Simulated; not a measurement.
# Ni10Sb3, PBEsol: a self-consistent calculation at fixed positions

Program: an electronic-structure code (development build), plane waves with its own PAW datasets. The cell is a crystal's, with a point defect. It was generated, and needn't be a real material.

## Input

Lengths are in Å, energies in eV and positions fractional. Keys for the starting density, mixing and convergence are left out.

```yaml
crystal:
  lattice:
    - [0.062874, 5.366769, -0.004813]
    - [6.25445, -2.608395, 0.167929]
    - [3.403631, 2.730086, -5.297276]
  atoms:
    - { symbol: Ni, position: [0.265832, 0.795783, 0.735416] }
    - { symbol: Ni, position: [0.220499, 0.20795, 0.254753] }
    - { symbol: Sb, position: [0.787482, 0.17871, 0.597423] }
    - { symbol: Sb, position: [0.717194, 0.595354, 0.149134] }
    - { symbol: Sb, position: [0.267223, 0.397811, 0.850434] }
    - { symbol: Ni, position: [0.759549, 0.794975, 0.752504] }
    - { symbol: Ni, position: [0.720537, 0.208806, 0.256334] }
    - { symbol: Ni, position: [0.201936, 0.569268, 0.168093] }
    - { symbol: Ni, position: [0.801915, 0.4258, 0.840905] }
    - { symbol: Ni, position: [0.745177, 0.993245, 0.998252] }
    - { symbol: Ni, position: [0.293911, 0.20584, 0.597924] }
    - { symbol: Ni, position: [0.704902, 0.802238, 0.404647] }
    - { symbol: Ni, position: [0.251281, 0.987143, 0.994684] }
kpoints:
  mp_grid: { grid: [5, 4, 4], shift: [0.5, 0.0, 0.5] }
magnetization:
  spin_polarized: false
scf:
  occupations: { method: fermi_dirac }
  lower_state_search: "off"
hamiltonian:
  pseudopotentials: { kind: paw }
  xc: pbesol
basis:
  ecutwfc: 420
```

## Result

- Free energy: -77273.1181 eV per cell, -5944.0860 eV per atom (its zero depends on the PAW datasets)
- Energy extrapolated to zero smearing: -77272.9170 eV per cell
- Valence electrons: 225
- k-points at the start of the run: 40
- Spin: not polarised

Electrons near each atom are the smooth valence density's integral over a sphere (radii in Å: Ni 1.38, Sb 1.40). The spheres may overlap, only waves up to 11 Å⁻¹ are summed, and the values aren't ionic charges.

| Atom | Electrons |
|---|---|
| Ni 1 | 17.85 |
| Ni 2 | 17.90 |
| Sb 3 | 13.56 |
| Sb 4 | 13.53 |
| Sb 5 | 13.48 |
| Ni 6 | 17.92 |
| Ni 7 | 17.92 |
| Ni 8 | 17.80 |
| Ni 9 | 17.75 |
| Ni 10 | 17.87 |
| Ni 11 | 17.93 |
| Ni 12 | 17.66 |
| Ni 13 | 17.83 |

Long-wave Fourier components of the smooth valence density, as its integral over the cell times exp(-iG·r), in electrons:

| h k l | d, Å | Re | Im |
|---|---|---|---|
| 0 1 1 | 5.467 | -22.5 | 15.3 |
| 0 1 0 | 5.390 | 15.9 | -10.4 |
| 0 0 1 | 5.382 | 24.8 | 7.50 |
| 1 0 1 | 4.859 | 11.4 | -5.32 |
| 1 -1 0 | 4.776 | 10.5 | 9.77 |
| 1 0 0 | 4.073 | -1.01 | 10.2 |
| 1 -1 1 | 4.036 | -3.61 | -10.8 |
| 1 1 1 | 3.294 | 21.5 | 1.20 |
| 1 0 2 | 3.271 | -30.6 | 4.29 |
| 1 -1 -1 | 3.239 | -26.9 | -0.84 |
| 1 -2 0 | 3.223 | 20.0 | -3.71 |
| 0 2 1 | 3.143 | 16.8 | 5.13 |
| 0 1 2 | 3.138 | 25.1 | -2.92 |
| 0 1 -1 | 3.095 | 10.1 | 3.73 |

This state isn't known to be the ground state.
